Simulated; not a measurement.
# Na5SCoO2, PBE: a self-consistent calculation at fixed positions

Program: an electronic-structure code (development build), plane waves with its own PAW datasets. The cell is disordered. It was generated, and needn't be a real material.

## Input

Lengths are in Å, energies in eV and positions fractional. Keys for the starting density, mixing and convergence are left out.

```yaml
crystal:
  lattice:
    - [4.876299, 0.302419, 1.540541]
    - [-0.046076, 6.305276, -0.868739]
    - [0.199215, 0.61296, 6.311694]
  atoms:
    - { symbol: Na, position: [0.241102, 0.201511, 0.294911] }
    - { symbol: S, position: [0.413569, 0.583687, 0.442353] }
    - { symbol: Na, position: [0.348009, 0.742828, 0.045848] }
    - { symbol: Na, position: [0.917904, 0.495991, 0.894998] }
    - { symbol: Na, position: [0.788223, 0.045096, 0.749711] }
    - { symbol: Na, position: [0.748817, 0.930033, 0.274315] }
    - { symbol: Co, position: [0.912463, 0.572588, 0.45365] }
    - { symbol: O, position: [0.216475, 0.825529, 0.70408] }
    - { symbol: O, position: [0.700671, 0.324598, 0.308228] }
kpoints:
  mp_grid: { grid: [4, 3, 3], shift: [0.5, 0.0, 0.0] }
magnetization:
  spin_polarized: false
scf:
  occupations: { method: fermi_dirac }
  lower_state_search: "off"
hamiltonian:
  pseudopotentials: { kind: paw }
  xc: pbe
basis:
  ecutwfc: 420
```

## Result

- Free energy: -14591.2394 eV per cell, -1621.2488 eV per atom (its zero depends on the PAW datasets)
- Energy extrapolated to zero smearing: -14591.1221 eV per cell
- Valence electrons: 80
- k-points at the start of the run: 18
- Spin: not polarised

Electrons near each atom are the smooth valence density's integral over a sphere (radii in Å: Na 1.40, S 1.32, Co 1.39, O 0.95). The spheres may overlap, only waves up to 11 Å⁻¹ are summed, and the values aren't ionic charges.

| Atom | Electrons |
|---|---|
| Na 1 | 8.27 |
| S 2 | 5.15 |
| Na 3 | 8.30 |
| Na 4 | 8.22 |
| Na 5 | 8.21 |
| Na 6 | 8.32 |
| Co 7 | 16.17 |
| O 8 | 5.40 |
| O 9 | 5.44 |

Long-wave Fourier components of the smooth valence density, as its integral over the cell times exp(-iG·r), in electrons:

| h k l | d, Å | Re | Im |
|---|---|---|---|
| 0 1 0 | 6.358 | -9.30 | 10.9 |
| 0 0 1 | 5.972 | -12.6 | -11.1 |
| 1 0 0 | 4.826 | 13.0 | 10.4 |
| 1 0 1 | 4.579 | -7.31 | -0.69 |
| 0 1 -1 | 4.457 | 14.0 | -2.65 |
| 0 1 1 | 4.255 | 2.13 | 4.35 |
| 1 1 0 | 3.892 | -6.74 | -0.74 |
| 1 -1 0 | 3.797 | -15.8 | -2.52 |
| 1 -1 1 | 3.736 | -6.42 | 0.54 |
| 1 1 1 | 3.696 | 9.32 | 5.22 |
| 1 0 -1 | 3.257 | -7.25 | -13.3 |
| 0 2 0 | 3.179 | 8.25 | -7.67 |
| 1 0 2 | 3.035 | -8.53 | 5.14 |
| 0 0 2 | 2.986 | -6.32 | 17.4 |

This state isn't known to be the ground state.
